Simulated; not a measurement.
# As4Er2Ni8, PBE: a self-consistent calculation at fixed positions

Program: an electronic-structure code (development build), plane waves with its own PAW datasets. The cell is strained, with displaced atoms. It was generated, and needn't be a real material.

## Input

Lengths are in Å, energies in eV and positions fractional. Keys for the starting density, mixing and convergence are left out.

```yaml
crystal:
  lattice:
    - [7.182446, 0.009058, -0.118822]
    - [0.009058, 7.511777, 0.086612]
    - [-0.061868, 0.045097, 3.755429]
  atoms:
    - { symbol: As, position: [0.232139, 0.780573, 0.068085] }
    - { symbol: As, position: [0.743322, 0.692763, 0.544151] }
    - { symbol: As, position: [0.761406, 0.258083, 0.026448] }
    - { symbol: As, position: [0.298109, 0.245564, 0.462447] }
    - { symbol: Er, position: [0.986848, 0.017126, 0.435747] }
    - { symbol: Er, position: [0.510352, 0.488199, 0.990869] }
    - { symbol: Ni, position: [0.336295, 0.087562, 0.993261] }
    - { symbol: Ni, position: [0.427519, 0.856903, 0.43708] }
    - { symbol: Ni, position: [0.654635, 0.953178, 0.00377] }
    - { symbol: Ni, position: [0.60889, 0.134369, 0.497813] }
    - { symbol: Ni, position: [0.817376, 0.426392, 0.521993] }
    - { symbol: Ni, position: [0.930979, 0.647385, 0.031493] }
    - { symbol: Ni, position: [0.146066, 0.579065, 0.512269] }
    - { symbol: Ni, position: [0.105193, 0.351353, 0.081796] }
kpoints:
  mp_grid: { grid: [3, 3, 5], shift: [0.0, 0.0, 0.0] }
magnetization:
  spin_polarized: false
scf:
  occupations: { method: fermi_dirac }
  lower_state_search: "off"
hamiltonian:
  pseudopotentials: { kind: paw }
  xc: pbe
basis:
  ecutwfc: 420
```

## Result

- Free energy: -90319.0683 eV per cell, -6451.3620 eV per atom (its zero depends on the PAW datasets)
- Energy extrapolated to zero smearing: -90318.4059 eV per cell
- Valence electrons: 248
- k-points at the start of the run: 23
- Spin: not polarised

Electrons near each atom are the smooth valence density's integral over a sphere (radii in Å: As 1.40, Er 1.40, Ni 1.38). The spheres may overlap, only waves up to 11 Å⁻¹ are summed, and the values aren't ionic charges.

| Atom | Electrons |
|---|---|
| As 1 | 14.63 |
| As 2 | 14.61 |
| As 3 | 14.71 |
| As 4 | 14.75 |
| Er 5 | 20.06 |
| Er 6 | 20.20 |
| Ni 7 | 18.09 |
| Ni 8 | 18.02 |
| Ni 9 | 17.77 |
| Ni 10 | 18.09 |
| Ni 11 | 18.28 |
| Ni 12 | 18.01 |
| Ni 13 | 17.73 |
| Ni 14 | 17.92 |

Long-wave Fourier components of the smooth valence density, as its integral over the cell times exp(-iG·r), in electrons:

| h k l | d, Å | Re | Im |
|---|---|---|---|
| 0 1 0 | 7.510 | -0.48 | -7.75 |
| 1 0 0 | 7.179 | -2.84 | 5.09 |
| 1 1 0 | 5.198 | -24.4 | 1.73 |
| 1 -1 0 | 5.182 | -29.8 | -10.5 |
| 0 2 0 | 3.755 | 13.3 | -9.76 |
| 0 0 1 | 3.753 | -0.03 | -24.6 |
| 2 0 0 | 3.590 | -11.1 | -4.70 |
| 0 1 1 | 3.389 | -9.31 | -11.3 |
| 1 0 -1 | 3.372 | 4.39 | 2.00 |
| 1 2 0 | 3.332 | -1.73 | 2.60 |
| 0 1 -1 | 3.326 | -5.67 | 6.97 |
| 1 -2 0 | 3.323 | -4.42 | 19.2 |
| 1 0 1 | 3.282 | -21.7 | -15.2 |
| 2 1 0 | 3.243 | -3.81 | 14.4 |

This state isn't known to be the ground state.
